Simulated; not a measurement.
# F2S2Pr2, PBEsol with spin-orbit coupling: a self-consistent calculation at fixed positions

Program: an electronic-structure code (development build), plane waves with its own PAW datasets. The cell matches entry 1532164 of the Crystallography Open Database, at 1.034 times its volume per atom.

## Input

Lengths are in Å, energies in eV and positions fractional. Keys for the starting density, mixing and convergence are left out.

```yaml
crystal:
  lattice:
    - [4.006964, 0.0, 0.0]
    - [0.0, 4.006964, 0.0]
    - [0.0, 0.0, 7.004679]
  atoms:
    - { symbol: F, position: [0.75, 0.25, 0.0] }
    - { symbol: F, position: [0.25, 0.75, 0.0] }
    - { symbol: S, position: [0.25, 0.25, 0.6496] }
    - { symbol: S, position: [0.75, 0.75, 0.3504] }
    - { symbol: Pr, position: [0.25, 0.25, 0.23031], spin: 2, spin_axis: [0.0, 0.0, 1.0] }
    - { symbol: Pr, position: [0.75, 0.75, 0.76969], spin: 2, spin_axis: [0.0, 0.0, 1.0] }
kpoints:
  mp_grid: { grid: [5, 5, 3], shift: [0.0, 0.0, 0.0] }
magnetization:
  noncollinear: true
  spin_orbit: true
scf:
  occupations: { method: fermi_dirac }
hamiltonian:
  pseudopotentials: { kind: paw_fr }
  xc: pbesol
basis:
  ecutwfc: 420
```

## Result

- Free energy: -17078.7294 eV per cell, -2846.4549 eV per atom (its zero depends on the PAW datasets)
- Energy extrapolated to zero smearing: -17078.5206 eV per cell
- Valence electrons: 52
- k-points at the start of the run: 12
- Spin: spinor wavefunctions
- Total spin moment of the cell: about (0.0, 0.0, 3.8) μB

Electrons near each atom are the smooth valence density's integral over a sphere (radii in Å: F 0.96, S 1.32, Pr 1.40). The spheres may overlap, only waves up to 11 Å⁻¹ are summed, and the values aren't ionic charges. The spin moments are the program's own, under a smooth weight round each atom that overlaps its neighbours', so an atom can show some of a neighbour's spin and they needn't add up to the total.

| Atom | Electrons | Spin moment (x, y, z), μB |
|---|---|---|
| F 1 | 6.69 | 0.00, 0.00, 0.02 |
| F 2 | 6.69 | 0.00, 0.00, 0.02 |
| S 3 | 5.34 | 0.00, 0.00, -0.04 |
| S 4 | 5.34 | 0.00, 0.00, -0.04 |
| Pr 5 | 10.30 | 0.00, 0.00, 1.77 |
| Pr 6 | 10.30 | 0.00, 0.00, 1.77 |

Long-wave Fourier components of the smooth valence density, as its integral over the cell times exp(-iG·r), in electrons:

| h k l | d, Å | Re | Im |
|---|---|---|---|
| 0 0 1 | 7.005 | 9.83 | 0.00 |
| 0 0 2 | 3.502 | -3.51 | 0.00 |
| 0 1 1 | 3.478 | -7.94 | 0.00 |
| 0 1 -1 | 3.478 | 7.94 | 0.00 |
| 1 0 1 | 3.478 | -7.94 | 0.00 |
| 1 0 -1 | 3.478 | 7.94 | 0.00 |
| 1 1 0 | 2.833 | -4.51 | 0.00 |
| 1 -1 0 | 2.833 | 4.51 | 0.00 |
| 0 1 2 | 2.637 | -6.12 | 0.00 |
| 0 1 -2 | 2.637 | 6.12 | 0.00 |
| 1 0 2 | 2.637 | -6.12 | 0.00 |
| 1 0 -2 | 2.637 | 6.12 | 0.00 |
| 1 1 1 | 2.627 | 11.4 | 0.00 |
| 1 1 -1 | 2.627 | 11.4 | 0.00 |

This state isn't known to be the ground state. An open f shell has many self-consistent states, and a run often ends in a higher one.
